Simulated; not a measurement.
# HoGe, r2SCAN: a self-consistent calculation at fixed positions

Program: an electronic-structure code (development build), plane waves with its own PAW datasets. The cell is a known structure type with other elements put in, then strained and with its atoms displaced. It was generated, and needn't be a real material.

## Input

Lengths are in Å, energies in eV and positions fractional. Keys for the starting density, mixing and convergence are left out.

```yaml
crystal:
  lattice:
    - [0.035221, 2.929164, 2.829333]
    - [2.86998, 0.075623, 2.788931]
    - [2.877462, 2.896244, 0.06814]
  atoms:
    - { symbol: Ho, position: [0.971883, 0.056161, 0.022628] }
    - { symbol: Ge, position: [0.470626, 0.497976, 0.489644] }
kpoints:
  mp_grid: { grid: [6, 6, 6], shift: [0.5, 0.5, 0.0] }
magnetization:
  spin_polarized: false
scf:
  occupations: { method: fermi_dirac }
  lower_state_search: standard
hamiltonian:
  pseudopotentials: { kind: paw }
  xc: r2scan
basis:
  ecutwfc: 500
```

## Result

- Free energy: -15631.5037 eV per cell, -7815.7519 eV per atom (its zero depends on the PAW datasets)
- Energy extrapolated to zero smearing: -15631.3314 eV per cell
- Valence electrons: 35
- k-points at the start of the run: 108
- Spin: not polarised

Electrons near each atom are the smooth valence density's integral over a sphere (radii in Å: Ho 1.40, Ge 1.40). The spheres may overlap, only waves up to 11 Å⁻¹ are summed, and the values aren't ionic charges.

| Atom | Electrons |
|---|---|
| Ho 1 | 19.03 |
| Ge 2 | 13.12 |

Long-wave Fourier components of the smooth valence density, as its integral over the cell times exp(-iG·r), in electrons:

| h k l | d, Å | Re | Im |
|---|---|---|---|
| 1 1 1 | 3.342 | 3.78 | -7.25 |
| 1 0 0 | 3.288 | 4.06 | 0.64 |
| 0 0 1 | 3.235 | 3.92 | -2.68 |
| 0 1 0 | 3.225 | 3.15 | -5.05 |
| 1 0 1 | 2.873 | 22.2 | 2.81 |
| 0 1 1 | 2.856 | 20.9 | -5.40 |
| 1 1 0 | 2.773 | 21.6 | -0.38 |
| 1 1 2 | 2.040 | 15.6 | -1.89 |
| 2 1 1 | 2.035 | 16.1 | 1.82 |
| 1 -1 0 | 2.011 | 15.3 | 6.01 |
| 1 2 1 | 1.999 | 14.3 | -3.85 |
| 1 0 -1 | 1.980 | 15.9 | 3.76 |
| 0 1 -1 | 1.958 | 16.1 | -2.28 |
| 2 1 2 | 1.753 | 1.93 | -5.41 |

This state isn't known to be the ground state.
